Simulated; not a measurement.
# Te6Hf4, a composed functional: a self-consistent calculation at fixed positions

Program: an electronic-structure code (development build), plane waves with its own PAW datasets. The cell is a known structure type with other elements put in, then strained and with its atoms displaced. It was generated, and needn't be a real material.

## Input

Lengths are in Å, energies in eV and positions fractional. Keys for the starting density, mixing and convergence are left out.

```yaml
crystal:
  lattice:
    - [0.086641, 3.536757, -0.00643]
    - [0.198083, -1.772459, 7.014951]
    - [10.208808, -1.514639, -0.181686]
  atoms:
    - { symbol: Te, position: [0.094326, 0.24908, 0.969218] }
    - { symbol: Te, position: [0.909746, 0.772234, 0.027284] }
    - { symbol: Hf, position: [0.232471, 0.076477, 0.387569] }
    - { symbol: Hf, position: [0.778932, 0.916902, 0.615176] }
    - { symbol: Hf, position: [0.436843, 0.995055, 0.859796] }
    - { symbol: Hf, position: [0.598914, 0.043732, 0.156334] }
    - { symbol: Te, position: [0.178771, 0.657988, 0.715175] }
    - { symbol: Te, position: [0.795366, 0.343732, 0.28631] }
    - { symbol: Te, position: [0.439461, 0.218333, 0.647171] }
    - { symbol: Te, position: [0.557022, 0.762649, 0.358626] }
kpoints:
  mp_grid: { grid: [5, 3, 2], shift: [0.0, 0.0, 0.0] }
magnetization:
  spin_polarized: false
scf:
  occupations: { method: gaussian, width: 0.0774 }
  lower_state_search: "off"
hamiltonian:
  pseudopotentials: { kind: paw }
  xc:
    exchange: { pbe: { weight: 1.0, kappa: 1.066, mu: 0.1316 } }
    correlation: pbe
basis:
  ecutwfc: 420
```

## Result

- Free energy: -103803.3562 eV per cell, -10380.3356 eV per atom (its zero depends on the PAW datasets)
- Energy extrapolated to zero smearing: -103803.3429 eV per cell
- Valence electrons: 200
- k-points at the start of the run: 16
- Spin: not polarised

Electrons near each atom are the smooth valence density's integral over a sphere (radii in Å: Te 1.40, Hf 1.40). The spheres may overlap, only waves up to 11 Å⁻¹ are summed, and the values aren't ionic charges.

| Atom | Electrons |
|---|---|
| Te 1 | 14.28 |
| Te 2 | 14.22 |
| Hf 3 | 24.25 |
| Hf 4 | 24.25 |
| Hf 5 | 24.28 |
| Hf 6 | 24.29 |
| Te 7 | 14.28 |
| Te 8 | 14.37 |
| Te 9 | 14.34 |
| Te 10 | 14.25 |

Long-wave Fourier components of the smooth valence density, as its integral over the cell times exp(-iG·r), in electrons:

| h k l | d, Å | Re | Im |
|---|---|---|---|
| 0 0 1 | 10.243 | -3.51 | -0.48 |
| 0 1 0 | 7.015 | 78.8 | -4.67 |
| 0 1 1 | 5.833 | -16.9 | -3.66 |
| 0 1 -1 | 5.744 | 15.7 | -4.38 |
| 0 0 2 | 5.122 | -11.9 | 2.17 |
| 0 1 2 | 4.169 | 14.1 | 2.76 |
| 0 1 -2 | 4.104 | -2.21 | 2.29 |
| 0 2 0 | 3.507 | 6.49 | -7.55 |
| 0 0 3 | 3.414 | 35.2 | 4.23 |
| 1 0 0 | 3.406 | -21.6 | 3.65 |
| 1 -1 0 | 3.406 | -15.5 | -2.96 |
| 1 -1 -1 | 3.358 | -23.2 | 0.02 |
| 1 0 -1 | 3.350 | -13.3 | -0.35 |
| 0 2 1 | 3.335 | -6.52 | -0.96 |

This state isn't known to be the ground state.
